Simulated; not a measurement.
# LuCu5, PBE0: a self-consistent calculation at fixed positions

Program: an electronic-structure code (development build), plane waves with its own PAW datasets. The cell matches entry 1524585 of the Crystallography Open Database, at 1.022 times its volume per atom.

## Input

Lengths are in Å, energies in eV and positions fractional. Keys for the starting density, mixing and convergence are left out.

```yaml
crystal:
  lattice:
    - [0.0, 3.510724, 3.510724]
    - [3.510724, 0.0, 3.510724]
    - [3.510724, 3.510724, 0.0]
  atoms:
    - { symbol: Lu, position: [0.0, 0.0, 0.0] }
    - { symbol: Cu, position: [0.625, 0.625, 0.625] }
    - { symbol: Cu, position: [0.125, 0.625, 0.625] }
    - { symbol: Cu, position: [0.625, 0.625, 0.125] }
    - { symbol: Cu, position: [0.625, 0.125, 0.625] }
    - { symbol: Cu, position: [0.25, 0.25, 0.25] }
kpoints:
  mp_grid: { grid: [3, 3, 3], shift: [0, 0, 0] }
magnetization:
  spin_polarized: false
scf:
  occupations: { method: fermi_dirac }
hamiltonian:
  pseudopotentials: { kind: paw }
  xc: pbe0
basis:
  ecutwfc: 420
```

## Result

The hybrid ran on the mesh above. Its free energy and density were then corrected to a 5×5×5 mesh, by adding the change that a PBE run showed between the two meshes.

- Free energy: -47851.8825 eV per cell, -7975.3138 eV per atom (its zero depends on the PAW datasets)
- Valence electrons: 120
- k-points at the start of the run: 4
- Spin: not polarised

Electrons near each atom are the smooth valence density's integral over a sphere (radii in Å: Lu 1.40, Cu 1.40). The spheres may overlap, only waves up to 11 Å⁻¹ are summed, and the values aren't ionic charges.

| Atom | Electrons |
|---|---|
| Lu 1 | 22.64 |
| Cu 2 | 18.77 |
| Cu 3 | 18.77 |
| Cu 4 | 18.77 |
| Cu 5 | 18.77 |
| Cu 6 | 18.19 |

Long-wave Fourier components of the smooth valence density, as its integral over the cell times exp(-iG·r), in electrons:

| h k l | d, Å | Re | Im |
|---|---|---|---|
| 0 0 1 | 4.054 | -3.24 | 6.74 |
| 0 1 0 | 4.054 | -3.24 | 6.74 |
| 1 0 0 | 4.054 | -3.24 | 6.74 |
| 1 1 1 | 4.054 | -3.24 | -6.74 |
| 0 1 1 | 3.511 | 2.99 | 0.00 |
| 1 0 1 | 3.511 | 2.99 | 0.00 |
| 1 1 0 | 3.511 | 2.99 | 0.00 |
| 0 1 -1 | 2.482 | 28.3 | 0.00 |
| 1 0 -1 | 2.482 | 28.3 | 0.00 |
| 1 1 2 | 2.482 | 28.3 | 0.00 |
| 1 2 1 | 2.482 | 28.3 | 0.00 |
| 1 -1 0 | 2.482 | 28.3 | 0.00 |
| 2 1 1 | 2.482 | 28.3 | 0.00 |
| 0 1 2 | 2.117 | 30.1 | 28.8 |

This state isn't known to be the ground state.
